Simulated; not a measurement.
# Ba3P3Na3, r2SCAN: a self-consistent calculation at fixed positions

Program: an electronic-structure code (development build), plane waves with its own PAW datasets. The cell is strained, with displaced atoms. It was generated, and needn't be a real material.

## Input

Lengths are in Å, energies in eV and positions fractional. Keys for the starting density, mixing and convergence are left out.

```yaml
crystal:
  lattice:
    - [3.989649, 6.905118, 0.00041]
    - [-3.984613, 6.90221, -0.000624]
    - [0.000609, -7.3e-05, 4.697037]
  atoms:
    - { symbol: Ba, position: [0.603972, 0.409798, 0.499282] }
    - { symbol: Ba, position: [0.375693, 0.036323, 0.510902] }
    - { symbol: Ba, position: [0.017009, 0.579549, 0.479871] }
    - { symbol: P, position: [0.33384, 0.301793, 0.953382] }
    - { symbol: P, position: [0.613609, 0.681141, 0.007077] }
    - { symbol: Na, position: [0.282385, 0.758988, 0.990348] }
    - { symbol: Na, position: [0.800401, 0.003349, 0.968653] }
    - { symbol: Na, position: [0.994751, 0.248567, 0.993757] }
    - { symbol: P, position: [0.995704, 0.984285, 0.51514] }
kpoints:
  mp_grid: { grid: [3, 3, 4], shift: [0.5, 0.0, 0.0] }
magnetization:
  spin_polarized: false
scf:
  occupations: { method: fermi_dirac }
  lower_state_search: "off"
hamiltonian:
  pseudopotentials: { kind: paw }
  xc: r2scan
basis:
  ecutwfc: 500
```

## Result

- Free energy: -24644.1315 eV per cell, -2738.2368 eV per atom (its zero depends on the PAW datasets)
- Energy extrapolated to zero smearing: -24644.1314 eV per cell
- Valence electrons: 72
- k-points at the start of the run: 19
- Spin: not polarised

Electrons near each atom are the smooth valence density's integral over a sphere (radii in Å: Ba 1.40, P 1.39, Na 1.40). The spheres may overlap, only waves up to 11 Å⁻¹ are summed, and the values aren't ionic charges.

| Atom | Electrons |
|---|---|
| Ba 1 | 7.38 |
| Ba 2 | 7.42 |
| Ba 3 | 7.36 |
| P 4 | 4.43 |
| P 5 | 4.40 |
| Na 6 | 8.45 |
| Na 7 | 8.34 |
| Na 8 | 8.31 |
| P 9 | 4.41 |

Long-wave Fourier components of the smooth valence density, as the integral over the cell of the density times exp(-iG·r), in electrons:

| h k l | d, Å | Re | Im |
|---|---|---|---|
| 1 0 0 | 6.907 | 3.91 | -2.36 |
| 1 1 0 | 6.904 | 6.00 | -3.32 |
| 0 1 0 | 6.903 | 4.10 | -2.11 |
| 0 0 1 | 4.697 | 8.21 | 3.14 |
| 2 1 0 | 3.987 | -6.38 | 5.30 |
| 1 -1 0 | 3.987 | -2.08 | 4.65 |
| 1 2 0 | 3.985 | -0.72 | 7.15 |
| 1 0 1 | 3.885 | 4.13 | 0.07 |
| 0 1 -1 | 3.884 | 4.99 | -1.43 |
| 1 0 -1 | 3.884 | 3.96 | 0.56 |
| 1 1 -1 | 3.884 | 8.65 | -4.13 |
| 1 1 1 | 3.883 | 6.19 | -2.39 |
| 0 1 1 | 3.883 | 7.33 | 3.39 |
| 2 0 0 | 3.454 | 1.83 | 6.47 |

This state isn't known to be the ground state.
